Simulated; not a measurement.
# KYbS2, a composed functional: a self-consistent calculation at fixed positions

Program: an electronic-structure code (development build), plane waves with its own PAW datasets. The cell is strained, with displaced atoms. It was generated, and needn't be a real material.

## Input

Lengths are in Å, energies in eV and positions fractional. Keys for the starting density, mixing and convergence are left out.

```yaml
crystal:
  lattice:
    - [3.936315, 0.000894, 0.001959]
    - [-1.967383, 3.413045, -0.001533]
    - [0.003079, -2.276832, 7.232755]
  atoms:
    - { symbol: K, position: [0.94175, 0.941061, 0.009934] }
    - { symbol: Yb, position: [0.469879, 0.012897, 0.512031] }
    - { symbol: S, position: [0.167431, 0.460263, 0.703511] }
    - { symbol: S, position: [0.768841, 0.604747, 0.293916] }
kpoints:
  mp_grid: { grid: [5, 6, 3], shift: [0.0, 0.0, 0.5] }
magnetization:
  spin_polarized: false
scf:
  occupations: { method: fermi_dirac }
  lower_state_search: "off"
hamiltonian:
  pseudopotentials: { kind: paw }
  xc: { exchange: rpw86, correlation: lyp }
basis:
  ecutwfc: 420
```

## Result

- Free energy: -17251.9805 eV per cell, -4312.9951 eV per atom (its zero depends on the PAW datasets)
- Energy extrapolated to zero smearing: -17251.8787 eV per cell
- Valence electrons: 45
- k-points at the start of the run: 46
- Spin: not polarised

Electrons near each atom are the smooth valence density's integral over a sphere (radii in Å: K 1.40, Yb 1.40, S 1.32). The spheres may overlap, only waves up to 11 Å⁻¹ are summed, and the values aren't ionic charges.

| Atom | Electrons |
|---|---|
| K 1 | 7.91 |
| Yb 2 | 22.05 |
| S 3 | 5.46 |
| S 4 | 5.41 |

Long-wave Fourier components of the smooth valence density, as its integral over the cell times exp(-iG·r), in electrons:

| h k l | d, Å | Re | Im |
|---|---|---|---|
| 0 0 1 | 7.232 | -17.1 | 1.13 |
| 0 0 2 | 3.616 | 17.6 | -3.54 |
| 0 1 -1 | 3.372 | -13.5 | 2.67 |
| 1 0 0 | 3.370 | -9.86 | -0.87 |
| 1 -1 0 | 3.368 | -10.4 | -4.31 |
| 0 1 0 | 3.256 | 16.7 | 1.71 |
| 1 -1 1 | 3.253 | 16.6 | 0.48 |
| 1 0 -1 | 3.253 | 15.4 | 5.55 |
| 0 1 -2 | 2.889 | 25.3 | 2.30 |
| 1 0 1 | 2.888 | 24.6 | 4.15 |
| 1 -1 -1 | 2.885 | 24.2 | 7.50 |
| 0 1 1 | 2.683 | -7.85 | 3.16 |
| 1 -1 2 | 2.682 | -8.96 | -1.62 |
| 1 0 -2 | 2.681 | -9.29 | -2.76 |

This state isn't known to be the ground state.
